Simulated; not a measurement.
# NaCeO2, r2SCAN with spin-orbit coupling: a self-consistent calculation at fixed positions

Program: an electronic-structure code (development build), plane waves with its own PAW datasets. The cell is a known structure type with other elements put in, at an estimated volume. It was generated, and needn't be a real material.

## Input

Lengths are in Å, energies in eV and positions fractional. Keys for the starting density, mixing and convergence are left out.

```yaml
crystal:
  lattice:
    - [3.330696, 0.0, 0.0]
    - [-1.665348, 2.884471, 0.0]
    - [0.0, -1.922977, 5.705453]
  atoms:
    - { symbol: Na, position: [0.5, 0.0, 0.5] }
    - { symbol: Ce, position: [0.0, 0.0, 0.0], spin: 1, spin_axis: [0.0, -0.31939, 0.94762] }
    - { symbol: O, position: [0.262, 0.524, 0.786] }
    - { symbol: O, position: [0.738, 0.476, 0.214] }
kpoints:
  mp_grid: { grid: [6, 7, 3], shift: [0.5, 0.5, 0.0] }
magnetization:
  noncollinear: true
  spin_orbit: true
scf:
  occupations: { method: fermi_dirac, width: 0.0407 }
hamiltonian:
  pseudopotentials: { kind: paw_fr }
  xc: r2scan
basis:
  ecutwfc: 500
```

## Result

- Free energy: -9206.2716 eV per cell, -2301.5679 eV per atom (its zero depends on the PAW datasets)
- Energy extrapolated to zero smearing: -9206.2709 eV per cell
- Valence electrons: 33
- k-points at the start of the run: 63
- Spin: spinor wavefunctions
- Total spin moment of the cell: about (0.0, -0.3, 0.9) μB

Electrons near each atom are the smooth valence density's integral over a sphere (radii in Å: Na 1.40, Ce 1.40, O 0.95). The spheres may overlap, only waves up to 11 Å⁻¹ are summed, and the values aren't ionic charges. The spin moments are the program's own, under a smooth weight round each atom that overlaps its neighbours', so an atom can show some of a neighbour's spin and they needn't add up to the total.

| Atom | Electrons | Spin moment (x, y, z), μB |
|---|---|---|
| Na 1 | 8.35 | 0.00, 0.00, 0.00 |
| Ce 2 | 9.76 | 0.00, -0.26, 0.78 |
| O 3 | 5.77 | 0.00, -0.01, 0.03 |
| O 4 | 5.77 | 0.00, -0.01, 0.03 |

Long-wave Fourier components of the smooth valence density, as the integral over the cell of the density times exp(-iG·r), in electrons:

| h k l | d, Å | Re | Im |
|---|---|---|---|
| 0 0 1 | 5.705 | 3.46 | 0.00 |
| 0 0 2 | 2.853 | 2.85 | 0.00 |
| 0 1 -1 | 2.844 | -2.95 | 0.00 |
| 1 0 0 | 2.844 | -2.95 | 0.00 |
| 1 -1 0 | 2.844 | -2.95 | 0.00 |
| 0 1 0 | 2.733 | 1.87 | 0.00 |
| 1 0 -1 | 2.733 | 1.87 | 0.00 |
| 1 -1 1 | 2.733 | 1.87 | 0.00 |
| 0 1 -2 | 2.392 | 16.2 | 0.00 |
| 1 0 1 | 2.392 | 16.2 | 0.00 |
| 1 -1 -1 | 2.392 | 16.2 | 0.00 |
| 0 1 1 | 2.206 | -5.98 | 0.00 |
| 1 0 -2 | 2.206 | -5.98 | 0.00 |
| 1 -1 2 | 2.206 | -5.98 | 0.00 |

This state isn't known to be the ground state. An open f shell has many self-consistent states, and a run often ends in a higher one.
